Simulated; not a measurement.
# Bi2Cs2F12, LDA: a self-consistent calculation at fixed positions

Program: an electronic-structure code (development build), plane waves with its own PAW datasets. The cell is a known structure type with other elements put in, then strained and with its atoms displaced. It was generated, and needn't be a real material.

## Input

Lengths are in Å, energies in eV and positions fractional. Keys for the starting density, mixing and convergence are left out.

```yaml
crystal:
  lattice:
    - [5.457581, 0.003154, -0.049973]
    - [0.003154, 5.53332, -0.07739]
    - [-0.09589, -0.148499, 10.094078]
  atoms:
    - { symbol: Bi, position: [0.041928, 0.00673, 0.244755] }
    - { symbol: Bi, position: [0.014224, 0.994744, 0.738494] }
    - { symbol: Cs, position: [0.482905, 0.497311, 0.005161] }
    - { symbol: Cs, position: [0.507337, 0.533184, 0.506681] }
    - { symbol: F, position: [0.303756, 0.721499, 0.256713] }
    - { symbol: F, position: [0.711734, 0.683169, 0.749945] }
    - { symbol: F, position: [0.722339, 0.277238, 0.250175] }
    - { symbol: F, position: [0.294168, 0.302285, 0.768687] }
    - { symbol: F, position: [0.253961, 0.142871, 0.121101] }
    - { symbol: F, position: [0.103859, 0.696253, 0.878047] }
    - { symbol: F, position: [0.692439, 0.848872, 0.133534] }
    - { symbol: F, position: [0.85431, 0.296258, 0.878928] }
    - { symbol: F, position: [0.730709, 0.140319, 0.633414] }
    - { symbol: F, position: [0.839393, 0.722908, 0.387036] }
    - { symbol: F, position: [0.286027, 0.870314, 0.615661] }
    - { symbol: F, position: [0.109879, 0.266393, 0.359277] }
kpoints:
  mp_grid: { grid: [4, 3, 2], shift: [0.5, 0.0, 0.0] }
magnetization:
  spin_polarized: false
scf:
  occupations: { method: fermi_dirac }
  lower_state_search: "off"
hamiltonian:
  pseudopotentials: { kind: paw }
  xc: lda
basis:
  ecutwfc: 420
```

## Result

- Free energy: -44700.9884 eV per cell, -2793.8118 eV per atom (its zero depends on the PAW datasets)
- Energy extrapolated to zero smearing: -44700.9136 eV per cell
- Valence electrons: 132
- k-points at the start of the run: 12
- Spin: not polarised

Electrons near each atom are the smooth valence density's integral over a sphere (radii in Å: Bi 1.40, Cs 1.40, F 0.96). The spheres may overlap, only waves up to 11 Å⁻¹ are summed, and the values aren't ionic charges.

| Atom | Electrons |
|---|---|
| Bi 1 | 13.14 |
| Bi 2 | 12.63 |
| Cs 3 | 6.70 |
| Cs 4 | 6.71 |
| F 5 | 6.59 |
| F 6 | 6.54 |
| F 7 | 6.55 |
| F 8 | 6.55 |
| F 9 | 6.71 |
| F 10 | 6.55 |
| F 11 | 6.54 |
| F 12 | 6.54 |
| F 13 | 6.62 |
| F 14 | 6.55 |
| F 15 | 6.64 |
| F 16 | 6.74 |

Long-wave Fourier components of the smooth valence density, as the integral over the cell of the density times exp(-iG·r), in electrons:

| h k l | d, Å | Re | Im |
|---|---|---|---|
| 0 0 1 | 10.090 | 0.22 | -0.43 |
| 0 1 0 | 5.532 | 14.4 | 0.65 |
| 1 0 0 | 5.457 | 16.5 | -1.54 |
| 0 0 2 | 5.045 | -36.4 | -1.12 |
| 0 1 -1 | 4.910 | -2.57 | 0.14 |
| 1 0 -1 | 4.838 | 2.81 | -2.90 |
| 0 1 1 | 4.793 | -3.39 | -7.06 |
| 1 0 1 | 4.763 | -2.33 | -1.56 |
| 1 1 0 | 3.886 | 22.1 | -8.91 |
| 1 -1 0 | 3.883 | 23.6 | -0.73 |
| 0 1 -2 | 3.782 | -22.1 | 25.6 |
| 1 0 -2 | 3.739 | -19.5 | -16.8 |
| 0 1 2 | 3.675 | -19.7 | -18.9 |
| 1 0 2 | 3.670 | -21.4 | 20.4 |

This state isn't known to be the ground state.
